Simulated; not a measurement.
# Rh8, r2SCAN: a self-consistent calculation at fixed positions

Program: an electronic-structure code (development build), plane waves with its own PAW datasets. The cell is strained, with displaced atoms. It was generated, and needn't be a real material.

## Input

Lengths are in Å, energies in eV and positions fractional. Keys for the starting density, mixing and convergence are left out.

```yaml
crystal:
  lattice:
    - [-0.046324, 3.564716, 3.562825]
    - [3.579254, 3.563225, -0.044833]
    - [-1.802034, 3.598049, -1.791584]
  atoms:
    - { symbol: Rh, position: [0.977649, 0.959848, 0.037219] }
    - { symbol: Rh, position: [0.50263, 0.011722, 0.985206] }
    - { symbol: Rh, position: [0.505695, 0.561494, 0.006844] }
    - { symbol: Rh, position: [0.725381, 0.777572, 0.503772] }
    - { symbol: Rh, position: [0.98418, 0.488832, 0.981886] }
    - { symbol: Rh, position: [0.229714, 0.714276, 0.571776] }
    - { symbol: Rh, position: [0.266746, 0.22433, 0.440791] }
    - { symbol: Rh, position: [0.791633, 0.249707, 0.465233] }
kpoints:
  mp_grid: { grid: [4, 4, 4], shift: [0.0, 0.5, 0.0] }
magnetization:
  spin_polarized: false
scf:
  occupations: { method: fermi_dirac }
  lower_state_search: "off"
hamiltonian:
  pseudopotentials: { kind: paw }
  xc: r2scan
basis:
  ecutwfc: 500
```

## Result

- Free energy: -51313.6362 eV per cell, -6414.2045 eV per atom (its zero depends on the PAW datasets)
- Energy extrapolated to zero smearing: -51313.4932 eV per cell
- Valence electrons: 136
- k-points at the start of the run: 32
- Spin: not polarised

Electrons near each atom are the smooth valence density's integral over a sphere (radii in Å: Rh 1.40). The spheres may overlap, only waves up to 11 Å⁻¹ are summed, and the values aren't ionic charges.

| Atom | Electrons |
|---|---|
| Rh 1 | 17.27 |
| Rh 2 | 17.31 |
| Rh 3 | 17.40 |
| Rh 4 | 17.39 |
| Rh 5 | 17.52 |
| Rh 6 | 17.21 |
| Rh 7 | 17.17 |
| Rh 8 | 17.17 |

Long-wave Fourier components of the smooth valence density, as its integral over the cell times exp(-iG·r), in electrons:

| h k l | d, Å | Re | Im |
|---|---|---|---|
| 0 1 0 | 4.345 | 2.09 | 6.13 |
| 1 0 0 | 4.330 | 1.52 | 3.48 |
| 0 0 1 | 4.144 | 2.01 | -2.49 |
| 1 1 0 | 4.092 | -3.11 | -0.73 |
| 1 1 1 | 3.581 | -2.01 | -0.72 |
| 1 0 1 | 3.312 | 1.39 | 0.49 |
| 0 1 1 | 3.303 | -12.0 | 1.77 |
| 0 1 -1 | 2.766 | 8.28 | 8.66 |
| 1 0 -1 | 2.753 | -4.31 | 3.09 |
| 1 -1 0 | 2.557 | -1.05 | 5.16 |
| 1 1 -1 | 2.517 | 1.12 | -2.03 |
| 1 2 1 | 2.420 | 9.79 | 14.9 |
| 2 1 1 | 2.418 | 0.26 | 4.14 |
| 1 2 0 | 2.411 | -9.60 | 13.7 |

This state isn't known to be the ground state.
